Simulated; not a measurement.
# Tm3SiMn3Pt2, PBE: a self-consistent calculation at fixed positions

Program: an electronic-structure code (development build), plane waves with its own PAW datasets. The cell is a known structure type with other elements put in, then strained and with its atoms displaced. It was generated, and needn't be a real material.

## Input

Lengths are in Å, energies in eV and positions fractional. Keys for the starting density, mixing and convergence are left out.

```yaml
crystal:
  lattice:
    - [3.350168, 5.937576, -0.007194]
    - [-3.353381, 5.939431, 0.00995]
    - [-0.010446, 0.000969, 4.061254]
  atoms:
    - { symbol: Tm, position: [0.548834, 0.445, 0.454988] }
    - { symbol: Tm, position: [0.416052, 0.017048, 0.494259] }
    - { symbol: Tm, position: [0.002259, 0.522877, 0.523774] }
    - { symbol: Si, position: [0.992016, 0.022325, 0.507043] }
    - { symbol: Mn, position: [0.234694, 0.797373, 0.988615] }
    - { symbol: Mn, position: [0.758878, 0.024147, 0.953116] }
    - { symbol: Mn, position: [0.990082, 0.251267, 0.967526] }
    - { symbol: Pt, position: [0.358837, 0.341179, 0.973933] }
    - { symbol: Pt, position: [0.660328, 0.686201, 0.97033] }
kpoints:
  mp_grid: { grid: [3, 3, 5], shift: [0.0, 0.0, 0.5] }
magnetization:
  spin_polarized: false
scf:
  occupations: { method: cold, width: 0.0297 }
  lower_state_search: "off"
hamiltonian:
  pseudopotentials: { kind: paw }
  xc: pbe
basis:
  ecutwfc: 420
```

## Result

- Free energy: -76113.0844 eV per cell, -8457.0094 eV per atom (its zero depends on the PAW datasets)
- Energy extrapolated to zero smearing: -76113.0860 eV per cell
- Valence electrons: 154
- k-points at the start of the run: 23
- Spin: not polarised

Electrons near each atom are the smooth valence density's integral over a sphere (radii in Å: Tm 1.40, Si 1.40, Mn 1.40, Pt 1.40). The spheres may overlap, only waves up to 11 Å⁻¹ are summed, and the values aren't ionic charges.

| Atom | Electrons |
|---|---|
| Tm 1 | 21.09 |
| Tm 2 | 21.07 |
| Tm 3 | 21.09 |
| Si 4 | 3.46 |
| Mn 5 | 14.47 |
| Mn 6 | 14.55 |
| Mn 7 | 14.59 |
| Pt 8 | 17.20 |
| Pt 9 | 17.14 |

Long-wave Fourier components of the smooth valence density, as its integral over the cell times exp(-iG·r), in electrons:

| h k l | d, Å | Re | Im |
|---|---|---|---|
| 1 1 0 | 5.939 | -12.5 | -5.58 |
| 0 1 0 | 5.839 | -13.6 | -7.97 |
| 1 0 0 | 5.837 | -16.5 | -2.27 |
| 0 0 1 | 4.061 | 6.43 | 8.72 |
| 1 2 0 | 3.410 | 7.48 | -2.75 |
| 2 1 0 | 3.408 | -8.99 | -3.16 |
| 1 1 1 | 3.353 | 16.2 | -4.18 |
| 1 -1 0 | 3.352 | -3.86 | -3.60 |
| 1 1 -1 | 3.352 | 18.7 | 9.44 |
| 0 1 1 | 3.341 | 15.8 | 6.99 |
| 1 0 -1 | 3.340 | 12.4 | -2.89 |
| 1 0 1 | 3.327 | 8.82 | 12.4 |
| 0 1 -1 | 3.327 | 16.5 | 1.17 |
| 2 2 0 | 2.969 | 19.4 | 10.6 |

This state isn't known to be the ground state.
